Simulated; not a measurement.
# Ag4In2Li2, r2SCAN: a self-consistent calculation at fixed positions

Program: an electronic-structure code (development build), plane waves with its own PAW datasets. The cell is a known structure type with other elements put in, at an estimated volume, with no exact symmetry. It was generated, and needn't be a real material.

## Input

Lengths are in Å, energies in eV and positions fractional. Keys for the starting density, mixing and convergence are left out.

```yaml
crystal:
  lattice:
    - [-3.22360542, 6.51721819, 3.2507093]
    - [3.21752935, 0.01266607, 3.21930108]
    - [3.23499069, 3.26669886, -0.00479527]
  atoms:
    - { symbol: Ag, position: [0.13971, 0.402162, 0.208258] }
    - { symbol: Ag, position: [0.636869, 0.886708, 0.259937] }
    - { symbol: Ag, position: [0.394879, 0.14695, 0.743254] }
    - { symbol: Ag, position: [0.871537, 0.654675, 0.716937] }
    - { symbol: In, position: [0.976937, 0.966118, 0.035768] }
    - { symbol: In, position: [0.494136, 0.526444, 0.005395] }
    - { symbol: Li, position: [0.240837, 0.789236, 0.509917] }
    - { symbol: Li, position: [0.75412, 0.279226, 0.454713] }
kpoints:
  mp_grid: { grid: [3, 5, 5], shift: [0.5, 0.0, 0.0] }
magnetization:
  spin_polarized: false
scf:
  occupations: { method: fermi_dirac }
  lower_state_search: "off"
hamiltonian:
  pseudopotentials: { kind: paw }
  xc: r2scan
basis:
  ecutwfc: 500
```

## Result

- Free energy: -42050.8374 eV per cell, -5256.3547 eV per atom (its zero depends on the PAW datasets)
- Energy extrapolated to zero smearing: -42050.8080 eV per cell
- Valence electrons: 108
- k-points at the start of the run: 38
- Spin: not polarised

Electrons near each atom are the smooth valence density's integral over a sphere (radii in Å: Ag 1.40, In 1.40, Li 1.40). The spheres may overlap, only waves up to 11 Å⁻¹ are summed, and the values aren't ionic charges.

| Atom | Electrons |
|---|---|
| Ag 1 | 18.15 |
| Ag 2 | 18.21 |
| Ag 3 | 18.15 |
| Ag 4 | 18.20 |
| In 5 | 11.65 |
| In 6 | 11.64 |
| Li 7 | 2.77 |
| Li 8 | 2.86 |

Long-wave Fourier components of the smooth valence density, as the integral over the cell of the density times exp(-iG·r), in electrons:

| h k l | d, Å | Re | Im |
|---|---|---|---|
| 1 0 0 | 7.493 | -1.86 | 2.98 |
| 1 0 1 | 3.928 | 0.79 | -7.35 |
| 0 1 1 | 3.896 | -1.96 | -1.76 |
| 0 1 0 | 3.886 | -0.25 | 4.97 |
| 0 0 1 | 3.749 | 12.8 | -2.56 |
| 2 0 0 | 3.747 | 11.5 | 3.02 |
| 1 1 1 | 3.742 | 14.1 | 0.14 |
| 1 -1 0 | 3.722 | 15.6 | 0.49 |
| 2 0 1 | 3.259 | -32.4 | 2.63 |
| 1 1 0 | 3.229 | -32.6 | 12.1 |
| 1 -1 -1 | 3.228 | -33.4 | 5.64 |
| 2 1 1 | 2.980 | 2.97 | 8.06 |
| 1 0 -1 | 2.974 | 0.94 | -1.43 |
| 2 -1 0 | 2.965 | 2.09 | 2.46 |

This state isn't known to be the ground state.
